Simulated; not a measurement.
# B4P2Fe10, PBE: a self-consistent calculation at fixed positions

Program: an electronic-structure code (development build), plane waves with its own PAW datasets. The cell is strained, with displaced atoms. It was generated, and needn't be a real material.

## Input

Lengths are in Å, energies in eV and positions fractional. Keys for the starting density, mixing and convergence are left out.

```yaml
crystal:
  lattice:
    - [0.059861, 5.541569, -0.190889]
    - [5.487575, 0.059861, -0.139782]
    - [2.905442, 2.980601, -5.322791]
  atoms:
    - { symbol: B, position: [0.873472, 0.370877, 0.994454] }
    - { symbol: B, position: [0.387789, 0.130153, 0.992682] }
    - { symbol: B, position: [0.117956, 0.622724, 0.004727] }
    - { symbol: B, position: [0.622527, 0.859992, 0.00462] }
    - { symbol: P, position: [0.238476, 0.25896, 0.496445] }
    - { symbol: P, position: [0.752121, 0.7441, 0.507898] }
    - { symbol: Fe, position: [0.998543, 0.986512, 0.007391] }
    - { symbol: Fe, position: [0.48572, 0.510539, 0.000833] }
    - { symbol: Fe, position: [0.818929, 0.306237, 0.72219] }
    - { symbol: Fe, position: [0.296248, 0.473793, 0.737] }
    - { symbol: Fe, position: [0.472582, 0.98792, 0.712564] }
    - { symbol: Fe, position: [0.963036, 0.809194, 0.72458] }
    - { symbol: Fe, position: [0.684528, 0.534608, 0.273467] }
    - { symbol: Fe, position: [0.192027, 0.708776, 0.272386] }
    - { symbol: Fe, position: [0.027274, 0.185804, 0.290934] }
    - { symbol: Fe, position: [0.522519, 0.045211, 0.276774] }
kpoints:
  mp_grid: { grid: [4, 4, 4], shift: [0.5, 0.5, 0.5] }
magnetization:
  spin_polarized: false
scf:
  occupations: { method: fermi_dirac }
  lower_state_search: "off"
hamiltonian:
  pseudopotentials: { kind: paw }
  xc: pbe
basis:
  ecutwfc: 420
```

## Result

- Free energy: -46943.8746 eV per cell, -2933.9922 eV per atom (its zero depends on the PAW datasets)
- Energy extrapolated to zero smearing: -46943.4606 eV per cell
- Valence electrons: 182
- k-points at the start of the run: 32
- Spin: not polarised

Electrons near each atom are the smooth valence density's integral over a sphere (radii in Å: B 1.15, P 1.39, Fe 1.40). The spheres may overlap, only waves up to 11 Å⁻¹ are summed, and the values aren't ionic charges.

| Atom | Electrons |
|---|---|
| B 1 | 3.17 |
| B 2 | 3.16 |
| B 3 | 3.19 |
| B 4 | 3.23 |
| P 5 | 5.39 |
| P 6 | 5.27 |
| Fe 7 | 16.49 |
| Fe 8 | 16.58 |
| Fe 9 | 16.42 |
| Fe 10 | 16.28 |
| Fe 11 | 16.13 |
| Fe 12 | 16.31 |
| Fe 13 | 16.29 |
| Fe 14 | 16.43 |
| Fe 15 | 16.23 |
| Fe 16 | 16.18 |

Long-wave Fourier components of the smooth valence density, as its integral over the cell times exp(-iG·r), in electrons:

| h k l | d, Å | Re | Im |
|---|---|---|---|
| 0 0 1 | 5.143 | 11.3 | -0.46 |
| 1 0 1 | 5.017 | -1.94 | 0.37 |
| 0 1 1 | 4.941 | -1.71 | 1.91 |
| 0 1 0 | 4.740 | 1.53 | 0.56 |
| 1 0 0 | 4.738 | 1.27 | -1.46 |
| 1 1 1 | 3.931 | 2.60 | -0.71 |
| 1 -1 0 | 3.857 | 3.55 | -0.83 |
| 1 1 2 | 3.259 | 19.6 | 0.50 |
| 1 -1 1 | 3.104 | 17.4 | -0.82 |
| 1 -1 -1 | 3.067 | 24.2 | 2.60 |
| 1 0 2 | 3.008 | 2.01 | 1.07 |
| 1 1 0 | 3.003 | 20.4 | 2.09 |
| 0 1 2 | 2.974 | 2.47 | -0.43 |
| 0 1 -1 | 2.844 | -3.75 | 4.71 |

This state isn't known to be the ground state.
